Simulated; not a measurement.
# Co8B2Pr2, BLYP: a self-consistent calculation at fixed positions

Program: an electronic-structure code (development build), plane waves with its own PAW datasets. The cell matches entry 1511071 of the Crystallography Open Database, at 0.976 times its volume per atom.

## Input

Lengths are in Å, energies in eV and positions fractional. Keys for the starting density, mixing and convergence are left out.

```yaml
crystal:
  lattice:
    - [5.07593132, 0.0, 0.0]
    - [-2.53796566, 4.39588744, 0.0]
    - [0.0, 0.0, 6.83138236]
  atoms:
    - { symbol: Co, position: [0.3333, 0.6667, 0.0] }
    - { symbol: Co, position: [0.6666, 0.3333, 0.0] }
    - { symbol: B, position: [0.3333, 0.6667, 0.5] }
    - { symbol: B, position: [0.6666, 0.3333, 0.5] }
    - { symbol: Co, position: [0.5, 0.0, 0.286] }
    - { symbol: Co, position: [0.5, 0.5, 0.286] }
    - { symbol: Co, position: [0.0, 0.5, 0.286] }
    - { symbol: Co, position: [0.0, 0.5, 0.714] }
    - { symbol: Co, position: [0.5, 0.5, 0.714] }
    - { symbol: Co, position: [0.5, 0.0, 0.714] }
    - { symbol: Pr, position: [0.0, 0.0, 0.0] }
    - { symbol: Pr, position: [0.0, 0.0, 0.5] }
kpoints:
  mp_grid: { grid: [4, 4, 3], shift: [0.0, 0.0, 0.5] }
magnetization:
  spin_polarized: false
scf:
  occupations: { method: fermi_dirac, width: 0.0133 }
  lower_state_search: "off"
hamiltonian:
  pseudopotentials: { kind: paw }
  xc: blyp
basis:
  ecutwfc: 420
```

## Result

- Free energy: -55297.0672 eV per cell, -4608.0889 eV per atom (its zero depends on the PAW datasets)
- Energy extrapolated to zero smearing: -55297.0565 eV per cell
- Valence electrons: 168
- k-points at the start of the run: 14
- Spin: not polarised

Electrons near each atom are the smooth valence density's integral over a sphere (radii in Å: Co 1.39, B 1.15, Pr 1.40). The spheres may overlap, only waves up to 11 Å⁻¹ are summed, and the values aren't ionic charges.

| Atom | Electrons |
|---|---|
| Co 1 | 16.84 |
| Co 2 | 16.84 |
| B 3 | 3.09 |
| B 4 | 3.09 |
| Co 5 | 17.13 |
| Co 6 | 17.14 |
| Co 7 | 17.14 |
| Co 8 | 17.14 |
| Co 9 | 17.14 |
| Co 10 | 17.13 |
| Pr 11 | 10.60 |
| Pr 12 | 10.58 |

Long-wave Fourier components of the smooth valence density, as its integral over the cell times exp(-iG·r), in electrons:

| h k l | d, Å | Re | Im |
|---|---|---|---|
| 0 0 1 | 6.831 | 5.25 | 0.00 |
| 0 1 0 | 4.396 | -29.1 | 0.00 |
| 1 0 0 | 4.396 | -29.1 | -0.01 |
| 1 -1 0 | 4.396 | -29.1 | -0.01 |
| 0 1 1 | 3.697 | -5.81 | 0.00 |
| 0 1 -1 | 3.697 | -5.81 | 0.00 |
| 1 0 1 | 3.697 | -5.82 | 0.00 |
| 1 0 -1 | 3.697 | -5.82 | 0.00 |
| 1 -1 1 | 3.697 | -5.82 | 0.00 |
| 1 -1 -1 | 3.697 | -5.82 | 0.00 |
| 0 0 2 | 3.416 | -28.8 | 0.00 |
| 0 1 2 | 2.697 | 17.8 | 0.00 |
| 0 1 -2 | 2.697 | 17.8 | 0.00 |
| 1 0 2 | 2.697 | 17.8 | 0.00 |

This state isn't known to be the ground state.
